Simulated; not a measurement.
# AsS2Li, r2SCAN: a self-consistent calculation at fixed positions

Program: an electronic-structure code (development build), plane waves with its own PAW datasets. The cell is a known structure type with other elements put in, at an estimated volume. It was generated, and needn't be a real material.

## Input

Lengths are in Å, energies in eV and positions fractional. Keys for the starting density, mixing and convergence are left out.

```yaml
crystal:
  lattice:
    - [1.793528, 3.106479, 0.0]
    - [-1.793528, 3.106479, 0.0]
    - [0.0, 0.0, 6.248288]
  atoms:
    - { symbol: As, position: [0.0, 0.0, 0.0] }
    - { symbol: S, position: [0.3333, 0.3334, 0.2247] }
    - { symbol: S, position: [0.6667, 0.6666, 0.7753] }
    - { symbol: Li, position: [0.0, 0.0, 0.5] }
kpoints:
  mp_grid: { grid: [6, 6, 3], shift: [0.0, 0.0, 0.0] }
magnetization:
  spin_polarized: false
scf:
  occupations: { method: fermi_dirac }
  lower_state_search: "off"
hamiltonian:
  pseudopotentials: { kind: paw }
  xc: r2scan
basis:
  ecutwfc: 500
```

## Result

- Free energy: -6883.5312 eV per cell, -1720.8828 eV per atom (its zero depends on the PAW datasets)
- Energy extrapolated to zero smearing: -6883.5311 eV per cell
- Valence electrons: 30
- k-points at the start of the run: 34
- Spin: not polarised

Electrons near each atom are the smooth valence density's integral over a sphere (radii in Å: As 1.40, S 1.32, Li 1.40). The spheres may overlap, only waves up to 11 Å⁻¹ are summed, and the values aren't ionic charges.

| Atom | Electrons |
|---|---|
| As 1 | 13.98 |
| S 2 | 5.40 |
| S 3 | 5.40 |
| Li 4 | 2.58 |

Long-wave Fourier components of the smooth valence density, as the integral over the cell of the density times exp(-iG·r), in electrons:

| h k l | d, Å | Re | Im |
|---|---|---|---|
| 0 0 1 | 6.248 | 12.4 | 0.00 |
| 0 0 2 | 3.124 | 6.65 | 0.00 |
| 0 1 0 | 3.107 | 9.20 | 0.00 |
| 1 1 0 | 3.107 | 9.20 | 0.00 |
| 1 0 0 | 3.107 | 9.20 | 0.00 |
| 0 1 1 | 2.782 | 3.45 | 0.00 |
| 0 1 -1 | 2.782 | 11.3 | 0.00 |
| 1 1 1 | 2.782 | 11.3 | 0.00 |
| 1 1 -1 | 2.782 | 3.45 | 0.00 |
| 1 0 1 | 2.782 | 3.45 | 0.00 |
| 1 0 -1 | 2.782 | 11.3 | 0.00 |
| 0 1 2 | 2.203 | 9.88 | 0.00 |
| 0 1 -2 | 2.203 | 11.2 | 0.00 |
| 1 1 2 | 2.203 | 11.2 | 0.00 |

This state isn't known to be the ground state.
